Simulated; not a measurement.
# Gd2Ge2S8K2, r2SCAN: a self-consistent calculation at fixed positions

Program: an electronic-structure code (development build), plane waves with its own PAW datasets. The cell is a known structure type with other elements put in, at an estimated volume. It was generated, and needn't be a real material.

## Input

Lengths are in Å, energies in eV and positions fractional. Keys for the starting density, mixing and convergence are left out.

```yaml
crystal:
  lattice:
    - [6.581983, 0.0, 0.0]
    - [0.0, 6.758967, 0.0]
    - [-2.709191, 0.0, 8.341989]
  atoms:
    - { symbol: Gd, position: [0.22959, 0.13737, 0.55137] }
    - { symbol: Gd, position: [0.77041, 0.63737, 0.44863] }
    - { symbol: Ge, position: [0.2207, 0.6024, 0.32269] }
    - { symbol: Ge, position: [0.7793, 0.1024, 0.67731] }
    - { symbol: S, position: [0.0145, 0.872, 0.2949] }
    - { symbol: S, position: [0.9855, 0.372, 0.7051] }
    - { symbol: S, position: [0.0279, 0.8633, 0.7226] }
    - { symbol: S, position: [0.9721, 0.3633, 0.2774] }
    - { symbol: S, position: [0.5793, 0.101, 0.8377] }
    - { symbol: S, position: [0.4207, 0.601, 0.1623] }
    - { symbol: S, position: [0.5685, 0.0412, 0.4259] }
    - { symbol: S, position: [0.4315, 0.5412, 0.5741] }
    - { symbol: K, position: [0.2665, 0.117, 0.0638] }
    - { symbol: K, position: [0.7335, 0.617, 0.9362] }
kpoints:
  mp_grid: { grid: [3, 3, 2], shift: [0.0, 0.5, 0.0] }
magnetization:
  spin_polarized: false
scf:
  occupations: { method: fermi_dirac, width: 0.0315 }
  lower_state_search: standard
hamiltonian:
  pseudopotentials: { kind: paw }
  xc: r2scan
basis:
  ecutwfc: 500
```

## Result

- Free energy: -37632.7620 eV per cell, -2688.0544 eV per atom (its zero depends on the PAW datasets)
- Energy extrapolated to zero smearing: -37632.7338 eV per cell
- Valence electrons: 130
- k-points at the start of the run: 8
- Spin: not polarised

Electrons near each atom are the smooth valence density's integral over a sphere (radii in Å: Gd 1.40, Ge 1.40, S 1.32, K 1.40). The spheres may overlap, only waves up to 11 Å⁻¹ are summed, and the values aren't ionic charges.

| Atom | Electrons |
|---|---|
| Gd 1 | 15.67 |
| Gd 2 | 15.67 |
| Ge 3 | 13.36 |
| Ge 4 | 13.36 |
| S 5 | 5.38 |
| S 6 | 5.38 |
| S 7 | 5.37 |
| S 8 | 5.37 |
| S 9 | 5.36 |
| S 10 | 5.36 |
| S 11 | 5.37 |
| S 12 | 5.37 |
| K 13 | 7.80 |
| K 14 | 7.80 |

Long-wave Fourier components of the smooth valence density, as its integral over the cell times exp(-iG·r), in electrons:

| h k l | d, Å | Re | Im |
|---|---|---|---|
| 0 0 1 | 8.342 | -36.6 | 0.00 |
| 1 0 0 | 6.260 | 8.81 | 0.00 |
| 1 0 -1 | 5.970 | 11.4 | 0.00 |
| 0 1 1 | 5.252 | 19.3 | 21.3 |
| 0 1 -1 | 5.252 | -19.3 | -21.3 |
| 1 1 0 | 4.593 | -10.9 | -4.10 |
| 1 -1 0 | 4.593 | 10.9 | -4.10 |
| 1 1 -1 | 4.474 | 5.28 | -3.39 |
| 1 -1 -1 | 4.474 | -5.28 | -3.39 |
| 1 0 1 | 4.397 | -24.8 | 0.00 |
| 0 0 2 | 4.171 | 2.92 | 0.00 |
| 1 0 -2 | 4.105 | -2.49 | 0.00 |
| 1 1 1 | 3.686 | 5.22 | 0.75 |
| 1 -1 1 | 3.686 | -5.22 | 0.75 |

This state isn't known to be the ground state.
